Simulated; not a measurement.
# IO6C3H3, a composed functional: a self-consistent calculation at fixed positions

Program: an electronic-structure code (development build), plane waves with its own PAW datasets. The cell is a known structure type with other elements put in, then strained and with its atoms displaced. It was generated, and needn't be a real material.

## Input

Lengths are in Å, energies in eV and positions fractional. Keys for the starting density, mixing and convergence are left out.

```yaml
crystal:
  lattice:
    - [5.484393, 3.333706, 1.56692]
    - [-5.48151, 3.357583, 1.501758]
    - [0.02212, -6.631221, 1.398794]
  atoms:
    - { symbol: I, position: [0.502235, 0.511182, 0.514768] }
    - { symbol: O, position: [0.350556, 0.376, 0.76986] }
    - { symbol: O, position: [0.760612, 0.345448, 0.358872] }
    - { symbol: O, position: [0.387279, 0.779727, 0.38882] }
    - { symbol: O, position: [0.078092, 0.075007, 0.812959] }
    - { symbol: O, position: [0.807875, 0.058535, 0.05842] }
    - { symbol: O, position: [0.070974, 0.810158, 0.056376] }
    - { symbol: C, position: [0.099399, 0.101446, 0.64268] }
    - { symbol: C, position: [0.65861, 0.116782, 0.112341] }
    - { symbol: C, position: [0.130267, 0.679546, 0.127773] }
    - { symbol: H, position: [0.863325, 0.86913, 0.3552] }
    - { symbol: H, position: [0.340431, 0.856548, 0.843478] }
    - { symbol: H, position: [0.874194, 0.360296, 0.861439] }
kpoints:
  mp_grid: { grid: [5, 5, 5], shift: [0.0, 0.5, 0.5] }
magnetization:
  spin_polarized: false
scf:
  occupations: { method: fermi_dirac, width: 0.052 }
  lower_state_search: "off"
hamiltonian:
  pseudopotentials: { kind: paw }
  xc: { exchange: pbe, correlation: vwn5 }
basis:
  ecutwfc: 420
```

## Result

- Free energy: -11834.1773 eV per cell, -910.3213 eV per atom (its zero depends on the PAW datasets)
- Energy extrapolated to zero smearing: -11834.1540 eV per cell
- Valence electrons: 68
- k-points at the start of the run: 63
- Spin: not polarised

Electrons near each atom are the smooth valence density's integral over a sphere (radii in Å: I 1.40, O 0.95, C 1.06, H 0.66). The spheres may overlap, only waves up to 11 Å⁻¹ are summed, and the values aren't ionic charges.

| Atom | Electrons |
|---|---|
| I 1 | 14.61 |
| O 2 | 5.74 |
| O 3 | 5.96 |
| O 4 | 5.71 |
| O 5 | 5.80 |
| O 6 | 5.78 |
| O 7 | 5.85 |
| C 8 | 4.97 |
| C 9 | 5.34 |
| C 10 | 4.92 |
| H 11 | 0.78 |
| H 12 | 0.67 |
| H 13 | 0.67 |

Long-wave Fourier components of the smooth valence density, as its integral over the cell times exp(-iG·r), in electrons:

| h k l | d, Å | Re | Im |
|---|---|---|---|
| 0 1 -1 | 5.697 | 12.5 | 0.80 |
| 1 0 -1 | 5.674 | 11.4 | 0.11 |
| 1 -1 0 | 5.483 | 11.7 | 2.16 |
| 1 0 0 | 4.085 | -4.66 | -2.85 |
| 0 1 0 | 4.056 | -3.05 | -1.78 |
| 0 0 1 | 4.035 | -4.42 | -0.83 |
| 1 1 -1 | 3.373 | -10.1 | 18.5 |
| 1 1 -2 | 3.325 | -1.89 | 3.38 |
| 1 -1 1 | 3.269 | -9.84 | 17.0 |
| 1 -1 -1 | 3.231 | -8.35 | -19.6 |
| 1 -2 1 | 3.209 | -3.94 | 1.84 |
| 2 -1 -1 | 3.197 | -4.64 | -1.26 |
| 2 0 -1 | 2.880 | -8.79 | -11.8 |
| 0 2 -1 | 2.865 | -7.25 | -12.2 |

This state isn't known to be the ground state.
